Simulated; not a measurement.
# P8Ge4Mn4, a composed functional: a self-consistent calculation at fixed positions

Program: an electronic-structure code (development build), plane waves with its own PAW datasets. The cell is a slab in vacuum. It was generated, and needn't be a real material.

## Input

Lengths are in Å, energies in eV and positions fractional. Keys for the starting density, mixing and convergence are left out.

```yaml
crystal:
  lattice:
    - [6.604002, 0.0, 0.0]
    - [2.225945, -4.97771, 0.0]
    - [0.0, 0.0, 26.27930693]
  atoms:
    - { symbol: P, position: [0.948036, 0.314594, 0.38969544] }
    - { symbol: P, position: [0.343963, 0.04607, 0.59639395] }
    - { symbol: P, position: [0.518198, 0.948819, 0.44510515] }
    - { symbol: P, position: [0.925336, 0.774034, 0.6264044] }
    - { symbol: P, position: [0.15616, 0.618136, 0.48843266] }
    - { symbol: P, position: [0.558477, 0.457725, 0.67655159] }
    - { symbol: P, position: [0.271795, 0.627646, 0.35099085] }
    - { symbol: P, position: [0.703094, 0.401002, 0.53911983] }
    - { symbol: Ge, position: [0.200841, 0.371984, 0.41931242] }
    - { symbol: Ge, position: [0.664772, 0.118939, 0.60057316] }
    - { symbol: Ge, position: [0.642707, 0.672573, 0.37199658] }
    - { symbol: Ge, position: [0.025695, 0.496826, 0.56108916] }
    - { symbol: Mn, position: [0.020323, 0.978022, 0.32344841] }
    - { symbol: Mn, position: [0.407544, 0.822265, 0.51607305] }
    - { symbol: Mn, position: [0.814407, 0.142291, 0.47075557] }
    - { symbol: Mn, position: [0.227308, 0.89005, 0.67194626] }
kpoints:
  mp_grid: { grid: [3, 4, 1], shift: [0.5, 0.0, 0.0] }
magnetization:
  spin_polarized: false
scf:
  occupations: { method: fermi_dirac, width: 0.0154 }
  lower_state_search: "off"
hamiltonian:
  pseudopotentials: { kind: paw }
  xc: { exchange: r2scan, correlation: pbesol }
efield:
  axis: 3
  dipole_correction: true
  amplitude: 0.152
basis:
  ecutwfc: 500
```

## Result

- Free energy: -38941.6532 eV per cell, -2433.8533 eV per atom (its zero depends on the PAW datasets)
- Energy extrapolated to zero smearing: -38941.6524 eV per cell
- Valence electrons: 156
- k-points at the start of the run: 7
- Spin: not polarised

Electrons near each atom are the smooth valence density's integral over a sphere (radii in Å: P 1.39, Ge 1.40, Mn 1.40). The spheres may overlap, only waves up to 11 Å⁻¹ are summed, and the values aren't ionic charges.

| Atom | Electrons |
|---|---|
| P 1 | 5.13 |
| P 2 | 4.55 |
| P 3 | 4.62 |
| P 4 | 4.84 |
| P 5 | 4.67 |
| P 6 | 4.08 |
| P 7 | 4.64 |
| P 8 | 4.76 |
| Ge 9 | 13.55 |
| Ge 10 | 13.35 |
| Ge 11 | 12.97 |
| Ge 12 | 13.10 |
| Mn 13 | 14.33 |
| Mn 14 | 14.54 |
| Mn 15 | 14.17 |
| Mn 16 | 14.03 |

Long-wave Fourier components of the smooth valence density, as its integral over the cell times exp(-iG·r), in electrons:

| h k l | d, Å | Re | Im |
|---|---|---|---|
| 0 0 1 | 26.279 | -120 | -2.02 |
| 0 0 2 | 13.140 | 42.5 | 2.32 |
| 0 0 3 | 8.760 | 15.7 | 0.02 |
| 0 0 4 | 6.570 | -23.1 | -4.04 |
| 1 0 0 | 6.029 | 9.00 | -5.19 |
| 1 0 1 | 5.876 | 0.73 | -10.3 |
| 1 0 -1 | 5.876 | -8.61 | 11.1 |
| 1 0 2 | 5.479 | -7.60 | 16.4 |
| 1 0 -2 | 5.479 | -3.12 | -1.42 |
| 0 0 5 | 5.256 | -0.53 | 6.85 |
| 0 1 0 | 4.978 | 13.7 | 7.75 |
| 1 0 3 | 4.966 | 2.08 | -4.48 |
| 1 0 -3 | 4.966 | 14.4 | -9.58 |
| 1 1 0 | 4.959 | 13.8 | -10.0 |

This state isn't known to be the ground state.
